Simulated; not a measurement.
# RuNaH3, PBEsol: a self-consistent calculation at fixed positions

Program: an electronic-structure code (development build), plane waves with its own PAW datasets. The cell is a known structure type with other elements put in, then strained and with its atoms displaced. It was generated, and needn't be a real material.

## Input

Lengths are in Å, energies in eV and positions fractional. Keys for the starting density, mixing and convergence are left out.

```yaml
crystal:
  lattice:
    - [3.546652, -0.013601, 0.007891]
    - [-0.013601, 3.544116, 0.002849]
    - [0.007891, 0.002849, 3.534718]
  atoms:
    - { symbol: Ru, position: [0.038327, 0.99618, 0.980212] }
    - { symbol: Na, position: [0.514371, 0.506277, 0.523712] }
    - { symbol: H, position: [0.457582, 0.962298, 0.931653] }
    - { symbol: H, position: [0.015423, 0.502549, 0.031462] }
    - { symbol: H, position: [0.990516, 0.000388, 0.48232] }
kpoints:
  mp_grid: { grid: [5, 5, 5], shift: [0.0, 0.0, 0.5] }
magnetization:
  spin_polarized: false
scf:
  occupations: { method: gaussian, width: 0.0316 }
  lower_state_search: "off"
hamiltonian:
  pseudopotentials: { kind: paw }
  xc: pbesol
basis:
  ecutwfc: 420
```

## Result

- Free energy: -7339.0875 eV per cell, -1467.8175 eV per atom (its zero depends on the PAW datasets)
- Energy extrapolated to zero smearing: -7339.0875 eV per cell
- Valence electrons: 28
- k-points at the start of the run: 63
- Spin: not polarised

Electrons near each atom are the smooth valence density's integral over a sphere (radii in Å: Ru 1.40, Na 1.40, H 0.66). The spheres may overlap, only waves up to 11 Å⁻¹ are summed, and the values aren't ionic charges.

| Atom | Electrons |
|---|---|
| Ru 1 | 15.44 |
| Na 2 | 8.45 |
| H 3 | 0.78 |
| H 4 | 0.69 |
| H 5 | 0.70 |

Long-wave Fourier components of the smooth valence density, as its integral over the cell times exp(-iG·r), in electrons:

| h k l | d, Å | Re | Im |
|---|---|---|---|
| 1 0 0 | 3.546 | 4.38 | -2.31 |
| 0 1 0 | 3.544 | 4.63 | 0.75 |
| 0 0 1 | 3.535 | 4.54 | 2.52 |
| 1 -1 0 | 2.517 | 13.3 | -2.42 |
| 1 0 1 | 2.509 | 13.4 | -3.06 |
| 0 1 1 | 2.505 | 13.2 | 0.46 |
| 0 1 -1 | 2.501 | 13.4 | -0.27 |
| 1 0 -1 | 2.498 | 12.9 | -2.36 |
| 1 1 0 | 2.497 | 13.3 | -2.73 |
| 1 -1 1 | 2.052 | -0.55 | 0.02 |
| 1 -1 -1 | 2.048 | -1.09 | -2.73 |
| 1 1 1 | 2.044 | -0.30 | 0.60 |
| 1 1 -1 | 2.035 | -1.06 | -2.19 |
| 2 0 0 | 1.773 | 9.74 | -2.67 |

This state isn't known to be the ground state.
